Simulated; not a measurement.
# Pd2RuAl3, a composed functional: a self-consistent calculation at fixed positions

Program: an electronic-structure code (development build), plane waves with its own PAW datasets. The cell is a known structure type with other elements put in, at an estimated volume. It was generated, and needn't be a real material.

## Input

Lengths are in Å, energies in eV and positions fractional. Keys for the starting density, mixing and convergence are left out.

```yaml
crystal:
  lattice:
    - [5.186236, 0.0, 0.0]
    - [-2.593118, 4.491415, 0.0]
    - [0.0, 0.0, 3.979652]
  atoms:
    - { symbol: Pd, position: [0.3333, 0.6667, 0.0] }
    - { symbol: Pd, position: [0.6666, 0.3333, 0.0] }
    - { symbol: Ru, position: [0.0, 0.0, 0.0] }
    - { symbol: Al, position: [0.5, 0.0, 0.5] }
    - { symbol: Al, position: [0.5, 0.5, 0.5] }
    - { symbol: Al, position: [0.0, 0.5, 0.5] }
kpoints:
  mp_grid: { grid: [4, 4, 5], shift: [0.0, 0.0, 0.0] }
magnetization:
  spin_polarized: false
scf:
  occupations: { method: fermi_dirac }
  lower_state_search: "off"
hamiltonian:
  pseudopotentials: { kind: paw }
  xc:
    exchange: { pbe: { weight: 1.0, kappa: 0.465, mu: 0.1608 } }
    correlation: lyp
basis:
  ecutwfc: 420
```

## Result

- Free energy: -21247.6246 eV per cell, -3541.2708 eV per atom (its zero depends on the PAW datasets)
- Energy extrapolated to zero smearing: -21247.5370 eV per cell
- Valence electrons: 61
- k-points at the start of the run: 21
- Spin: not polarised

Electrons near each atom are the smooth valence density's integral over a sphere (radii in Å: Pd 1.40, Ru 1.40, Al 1.40). The spheres may overlap, only waves up to 11 Å⁻¹ are summed, and the values aren't ionic charges.

| Atom | Electrons |
|---|---|
| Pd 1 | 17.67 |
| Pd 2 | 17.67 |
| Ru 3 | 14.71 |
| Al 4 | 2.56 |
| Al 5 | 2.56 |
| Al 6 | 2.56 |

Long-wave Fourier components of the smooth valence density, as its integral over the cell times exp(-iG·r), in electrons:

| h k l | d, Å | Re | Im |
|---|---|---|---|
| 0 1 0 | 4.491 | -3.49 | 0.00 |
| 1 0 0 | 4.491 | -3.50 | 0.00 |
| 1 -1 0 | 4.491 | -3.50 | 0.00 |
| 0 0 1 | 3.980 | 36.2 | 0.00 |
| 0 1 1 | 2.979 | -1.48 | 0.00 |
| 0 1 -1 | 2.979 | -1.48 | 0.00 |
| 1 0 1 | 2.979 | -1.49 | 0.00 |
| 1 0 -1 | 2.979 | -1.49 | 0.00 |
| 1 -1 1 | 2.979 | -1.49 | 0.00 |
| 1 -1 -1 | 2.979 | -1.49 | 0.00 |
| 1 1 0 | 2.593 | 28.6 | 0.01 |
| 1 -2 0 | 2.593 | 28.6 | 0.01 |
| 2 -1 0 | 2.593 | 28.6 | 0.01 |
| 0 2 0 | 2.246 | -1.76 | 0.00 |

This state isn't known to be the ground state.
